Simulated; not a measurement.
# Br2NaSnF6, a composed functional: a self-consistent calculation at fixed positions

Program: an electronic-structure code (development build), plane waves with its own PAW datasets. The cell is a known structure type with other elements put in, at an estimated volume. It was generated, and needn't be a real material.

## Input

Lengths are in Å, energies in eV and positions fractional. Keys for the starting density, mixing and convergence are left out.

```yaml
crystal:
  lattice:
    - [0.0, 4.088424, 4.088424]
    - [4.088424, 0.0, 4.088424]
    - [4.088424, 4.088424, 0.0]
  atoms:
    - { symbol: Br, position: [0.25, 0.25, 0.25] }
    - { symbol: Br, position: [0.75, 0.75, 0.75] }
    - { symbol: Na, position: [0.5, 0.5, 0.5] }
    - { symbol: Sn, position: [0.0, 0.0, 0.0] }
    - { symbol: F, position: [0.7775, 0.2225, 0.2225] }
    - { symbol: F, position: [0.2225, 0.7775, 0.2225] }
    - { symbol: F, position: [0.2225, 0.7775, 0.7775] }
    - { symbol: F, position: [0.7775, 0.2225, 0.7775] }
    - { symbol: F, position: [0.2225, 0.2225, 0.7775] }
    - { symbol: F, position: [0.7775, 0.7775, 0.2225] }
kpoints:
  mp_grid: { grid: [4, 4, 4], shift: [0.0, 0.0, 0.0] }
magnetization:
  spin_polarized: false
scf:
  occupations: { method: fermi_dirac }
  lower_state_search: "off"
hamiltonian:
  pseudopotentials: { kind: paw }
  xc:
    exchange: { pbe: { weight: 1.0, kappa: 0.958, mu: 0.1502 } }
    correlation: { pbe: { weight: 1.0, beta: 0.0455 } }
basis:
  ecutwfc: 420
```

## Result

- Free energy: -17779.2712 eV per cell, -1777.9271 eV per atom (its zero depends on the PAW datasets)
- Energy extrapolated to zero smearing: -17779.0563 eV per cell
- Valence electrons: 79
- k-points at the start of the run: 8
- Spin: not polarised

Electrons near each atom are the smooth valence density's integral over a sphere (radii in Å: Br 1.40, Na 1.40, Sn 1.40, F 0.96). The spheres may overlap, only waves up to 11 Å⁻¹ are summed, and the values aren't ionic charges.

| Atom | Electrons |
|---|---|
| Br 1 | 5.70 |
| Br 2 | 5.70 |
| Na 3 | 8.43 |
| Sn 4 | 14.71 |
| F 5 | 6.80 |
| F 6 | 6.80 |
| F 7 | 6.80 |
| F 8 | 6.80 |
| F 9 | 6.80 |
| F 10 | 6.80 |

Long-wave Fourier components of the smooth valence density, as its integral over the cell times exp(-iG·r), in electrons:

| h k l | d, Å | Re | Im |
|---|---|---|---|
| 0 0 1 | 4.721 | 9.50 | 0.00 |
| 0 1 0 | 4.721 | 9.50 | 0.00 |
| 1 0 0 | 4.721 | 9.50 | 0.00 |
| 1 1 1 | 4.721 | 9.50 | 0.00 |
| 0 1 1 | 4.088 | 21.9 | 0.00 |
| 1 0 1 | 4.088 | 21.9 | 0.00 |
| 1 1 0 | 4.088 | 21.9 | 0.00 |
| 0 1 -1 | 2.891 | 10.0 | 0.00 |
| 1 0 -1 | 2.891 | 10.0 | 0.00 |
| 1 1 2 | 2.891 | 10.0 | 0.00 |
| 1 2 1 | 2.891 | 10.0 | 0.00 |
| 1 -1 0 | 2.891 | 10.0 | 0.00 |
| 2 1 1 | 2.891 | 10.0 | 0.00 |
| 0 1 2 | 2.465 | -0.75 | 0.00 |

This state isn't known to be the ground state.
